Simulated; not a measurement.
# Sb4Pr2Pd2, PBE: a self-consistent calculation at fixed positions

Program: an electronic-structure code (development build), plane waves with its own PAW datasets. The cell is strained, with displaced atoms. It was generated, and needn't be a real material.

## Input

Lengths are in Å, energies in eV and positions fractional. Keys for the starting density, mixing and convergence are left out.

```yaml
crystal:
  lattice:
    - [4.459343, -0.029863, 0.023672]
    - [-0.029863, 4.477447, 0.02953]
    - [0.051926, 0.064776, 9.660849]
  atoms:
    - { symbol: Sb, position: [0.756578, 0.246541, 0.495121] }
    - { symbol: Sb, position: [0.246356, 0.737658, 0.494607] }
    - { symbol: Sb, position: [0.256239, 0.259749, 0.651209] }
    - { symbol: Sb, position: [0.739287, 0.730261, 0.337272] }
    - { symbol: Pr, position: [0.243026, 0.244036, 0.262807] }
    - { symbol: Pr, position: [0.743366, 0.752643, 0.73078] }
    - { symbol: Pd, position: [0.75081, 0.227915, 0.003423] }
    - { symbol: Pd, position: [0.247201, 0.746121, 0.003962] }
kpoints:
  mp_grid: { grid: [4, 4, 2], shift: [0.5, 0.5, 0.0] }
magnetization:
  spin_polarized: false
scf:
  occupations: { method: fermi_dirac }
  lower_state_search: "off"
hamiltonian:
  pseudopotentials: { kind: paw }
  xc: pbe
basis:
  ecutwfc: 420
```

## Result

- Free energy: -53747.6942 eV per cell, -6718.4618 eV per atom (its zero depends on the PAW datasets)
- Energy extrapolated to zero smearing: -53747.2615 eV per cell
- Valence electrons: 122
- k-points at the start of the run: 16
- Spin: not polarised

Electrons near each atom are the smooth valence density's integral over a sphere (radii in Å: Sb 1.40, Pr 1.40, Pd 1.40). The spheres may overlap, only waves up to 11 Å⁻¹ are summed, and the values aren't ionic charges.

| Atom | Electrons |
|---|---|
| Sb 1 | 13.59 |
| Sb 2 | 13.59 |
| Sb 3 | 13.44 |
| Sb 4 | 13.43 |
| Pr 5 | 10.52 |
| Pr 6 | 10.50 |
| Pd 7 | 16.95 |
| Pd 8 | 16.95 |

Long-wave Fourier components of the smooth valence density, as its integral over the cell times exp(-iG·r), in electrons:

| h k l | d, Å | Re | Im |
|---|---|---|---|
| 0 0 1 | 9.660 | -11.6 | -2.32 |
| 0 0 2 | 4.830 | 27.1 | -1.26 |
| 0 1 0 | 4.477 | -0.64 | 0.03 |
| 1 0 0 | 4.459 | -0.13 | -0.03 |
| 0 1 1 | 4.083 | 5.76 | 0.97 |
| 1 0 1 | 4.065 | 2.67 | -0.08 |
| 0 1 -1 | 4.041 | 0.71 | 0.09 |
| 1 0 -1 | 4.032 | -2.20 | 0.78 |
| 0 1 2 | 3.305 | -13.3 | -1.63 |
| 1 0 2 | 3.294 | -13.4 | -1.20 |
| 0 1 -2 | 3.262 | 15.8 | -0.46 |
| 1 0 -2 | 3.259 | 15.9 | -1.07 |
| 0 0 3 | 3.220 | 28.1 | -1.29 |
| 1 -1 0 | 3.181 | -12.1 | 3.02 |

This state isn't known to be the ground state.
